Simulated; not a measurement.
# HgC8F10H8Cl4, PBE: a self-consistent calculation at fixed positions

Program: an electronic-structure code (development build), plane waves with its own PAW datasets. The cell is a stack of two films. It was generated, and needn't be a real material.

## Input

Lengths are in Å, energies in eV and positions fractional. Keys for the starting density, mixing and convergence are left out.

```yaml
crystal:
  lattice:
    - [5.144166, -0.051829, 0.097655]
    - [-2.024207, 6.257926, 0.194414]
    - [0.298391, 0.593129, 15.068972]
  atoms:
    - { symbol: Hg, position: [0.306296, 0.629696, 0.030555] }
    - { symbol: C, position: [0.052297, 0.409616, 0.300435] }
    - { symbol: C, position: [0.98637, 0.417763, 0.096349] }
    - { symbol: F, position: [0.266379, 0.319379, 0.276519] }
    - { symbol: F, position: [0.767579, 0.509218, 0.116334] }
    - { symbol: C, position: [0.080751, 0.639037, 0.278642] }
    - { symbol: C, position: [0.972513, 0.189301, 0.120072] }
    - { symbol: F, position: [0.283677, 0.772035, 0.237778] }
    - { symbol: F, position: [0.761137, 0.058378, 0.159782] }
    - { symbol: F, position: [0.884502, 0.749253, 0.294705] }
    - { symbol: F, position: [0.151134, 0.07306, 0.104453] }
    - { symbol: C, position: [0.094937, 0.118687, 0.558282] }
    - { symbol: C, position: [0.097028, 0.11328, 0.854058] }
    - { symbol: C, position: [0.389953, 0.729217, 0.40872] }
    - { symbol: C, position: [0.397931, 0.740393, 0.705857] }
    - { symbol: H, position: [0.036406, 0.075207, 0.486911] }
    - { symbol: H, position: [0.034637, 0.073918, 0.779113] }
    - { symbol: H, position: [0.455134, 0.780208, 0.628859] }
    - { symbol: H, position: [0.445266, 0.781931, 0.926574] }
    - { symbol: H, position: [0.314279, 0.188109, 0.567966] }
    - { symbol: H, position: [0.320606, 0.199073, 0.861715] }
    - { symbol: H, position: [0.171607, 0.656712, 0.418761] }
    - { symbol: H, position: [0.162718, 0.663173, 0.7159] }
    - { symbol: Cl, position: [0.91806, 0.297525, 0.598435] }
    - { symbol: Cl, position: [0.913621, 0.2899, 0.892017] }
    - { symbol: Cl, position: [0.572401, 0.556643, 0.451064] }
    - { symbol: Cl, position: [0.569584, 0.557299, 0.743921] }
    - { symbol: F, position: [0.006465, 0.942422, 0.613886] }
    - { symbol: F, position: [0.009329, 0.94114, 0.907919] }
    - { symbol: F, position: [0.484018, 0.920047, 0.463206] }
    - { symbol: F, position: [0.478132, 0.9086, 0.760522] }
kpoints:
  mp_grid: { grid: [4, 3, 2], shift: [0.5, 0.5, 0.0] }
magnetization:
  spin_polarized: false
scf:
  occupations: { method: fermi_dirac, width: 0.013 }
  lower_state_search: "off"
hamiltonian:
  pseudopotentials: { kind: paw }
  xc: pbe
basis:
  ecutwfc: 420
```

## Result

- Free energy: -28332.6425 eV per cell, -913.9562 eV per atom (its zero depends on the PAW datasets)
- Energy extrapolated to zero smearing: -28332.6396 eV per cell
- Valence electrons: 158
- k-points at the start of the run: 12
- Spin: not polarised

Electrons near each atom are the smooth valence density's integral over a sphere (radii in Å: Hg 1.40, C 1.06, F 0.96, H 0.66, Cl 1.28). The spheres may overlap, only waves up to 11 Å⁻¹ are summed, and the values aren't ionic charges.

| Atom | Electrons |
|---|---|
| Hg 1 | 18.76 |
| C 2 | 3.96 |
| C 3 | 4.19 |
| F 4 | 6.69 |
| F 5 | 6.70 |
| C 6 | 5.19 |
| C 7 | 5.21 |
| F 8 | 6.96 |
| F 9 | 6.93 |
| F 10 | 6.73 |
| F 11 | 6.76 |
| C 12 | 4.78 |
| C 13 | 4.85 |
| C 14 | 4.01 |
| C 15 | 4.52 |
| H 16 | 0.80 |
| H 17 | 0.75 |
| H 18 | 0.77 |
| H 19 | 0.59 |
| H 20 | 0.88 |
| H 21 | 0.84 |
| H 22 | 0.89 |
| H 23 | 0.80 |
| Cl 24 | 6.31 |
| Cl 25 | 6.32 |
| Cl 26 | 6.26 |
| Cl 27 | 6.34 |
| F 28 | 6.87 |
| F 29 | 6.90 |
| F 30 | 6.67 |
| F 31 | 6.80 |

Long-wave Fourier components of the smooth valence density, as its integral over the cell times exp(-iG·r), in electrons:

| h k l | d, Å | Re | Im |
|---|---|---|---|
| 0 0 1 | 15.028 | 14.9 | -14.8 |
| 0 0 2 | 7.514 | -0.82 | -14.6 |
| 0 1 0 | 6.223 | -0.13 | 18.1 |
| 0 1 1 | 5.913 | -3.86 | 13.3 |
| 0 1 -1 | 5.599 | -12.0 | -17.0 |
| 0 0 3 | 5.009 | -0.40 | -5.09 |
| 0 1 2 | 4.985 | -10.1 | -2.47 |
| 1 0 0 | 4.872 | 13.7 | -21.1 |
| 1 0 1 | 4.719 | 5.42 | -15.9 |
| 0 1 -2 | 4.621 | 4.32 | -0.38 |
| 1 -1 0 | 4.619 | -1.08 | 27.6 |
| 1 0 -1 | 4.554 | 17.0 | -1.22 |
| 1 -1 1 | 4.416 | -6.78 | 15.3 |
| 1 -1 -1 | 4.415 | -4.26 | 2.10 |

This state isn't known to be the ground state.
